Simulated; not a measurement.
# S6P2Hg2, PBE: a self-consistent calculation at fixed positions

Program: an electronic-structure code (development build), plane waves with its own PAW datasets. The cell is strained, with displaced atoms. It was generated, and needn't be a real material.

## Input

Lengths are in Å, energies in eV and positions fractional. Keys for the starting density, mixing and convergence are left out.

```yaml
crystal:
  lattice:
    - [6.247065, 0.000886, 0.000466]
    - [-3.047027, 5.460322, 0.000598]
    - [-1.925366, -1.953805, 6.566728]
  atoms:
    - { symbol: S, position: [0.069171, 0.343813, 0.176072] }
    - { symbol: S, position: [0.909513, 0.674774, 0.805394] }
    - { symbol: S, position: [0.280891, 0.237259, 0.72212] }
    - { symbol: S, position: [0.711919, 0.73507, 0.266829] }
    - { symbol: S, position: [0.489643, 0.139442, 0.272284] }
    - { symbol: S, position: [0.501494, 0.849912, 0.722215] }
    - { symbol: P, position: [0.455059, 0.4267, 0.332197] }
    - { symbol: P, position: [0.539855, 0.583072, 0.667916] }
    - { symbol: Hg, position: [0.903756, 0.271009, 0.682718] }
    - { symbol: Hg, position: [0.127919, 0.750964, 0.339472] }
kpoints:
  mp_grid: { grid: [4, 4, 3], shift: [0.5, 0.5, 0.0] }
magnetization:
  spin_polarized: false
scf:
  occupations: { method: fermi_dirac }
  lower_state_search: "off"
hamiltonian:
  pseudopotentials: { kind: paw }
  xc: pbe
basis:
  ecutwfc: 420
```

## Result

- Free energy: -34551.4811 eV per cell, -3455.1481 eV per atom (its zero depends on the PAW datasets)
- Energy extrapolated to zero smearing: -34551.4811 eV per cell
- Valence electrons: 86
- k-points at the start of the run: 24
- Spin: not polarised

Electrons near each atom are the smooth valence density's integral over a sphere (radii in Å: S 1.32, P 1.39, Hg 1.40). The spheres may overlap, only waves up to 11 Å⁻¹ are summed, and the values aren't ionic charges.

| Atom | Electrons |
|---|---|
| S 1 | 5.35 |
| S 2 | 5.45 |
| S 3 | 5.37 |
| S 4 | 5.47 |
| S 5 | 5.53 |
| S 6 | 5.69 |
| P 7 | 5.53 |
| P 8 | 5.81 |
| Hg 9 | 18.53 |
| Hg 10 | 18.58 |

Long-wave Fourier components of the smooth valence density, as the integral over the cell of the density times exp(-iG·r), in electrons:

| h k l | d, Å | Re | Im |
|---|---|---|---|
| 0 0 1 | 6.567 | -19.7 | 1.28 |
| 1 -1 0 | 5.361 | -13.2 | 0.46 |
| 0 1 0 | 5.234 | -7.32 | 0.79 |
| 1 0 0 | 5.064 | 15.7 | -2.37 |
| 1 0 -1 | 5.012 | 12.0 | 0.04 |
| 0 1 -1 | 4.817 | -19.9 | -1.13 |
| 1 -1 -1 | 4.378 | 25.4 | 0.67 |
| 1 -1 1 | 3.960 | -10.8 | 1.94 |
| 0 1 1 | 3.621 | 19.6 | -3.11 |
| 1 0 1 | 3.439 | -17.8 | 4.61 |
| 1 0 -2 | 3.390 | -17.9 | -1.17 |
| 0 0 2 | 3.284 | -31.9 | 0.99 |
| 0 1 -2 | 3.226 | 25.3 | 0.61 |
| 1 1 -1 | 3.155 | -30.1 | 2.60 |

This state isn't known to be the ground state.
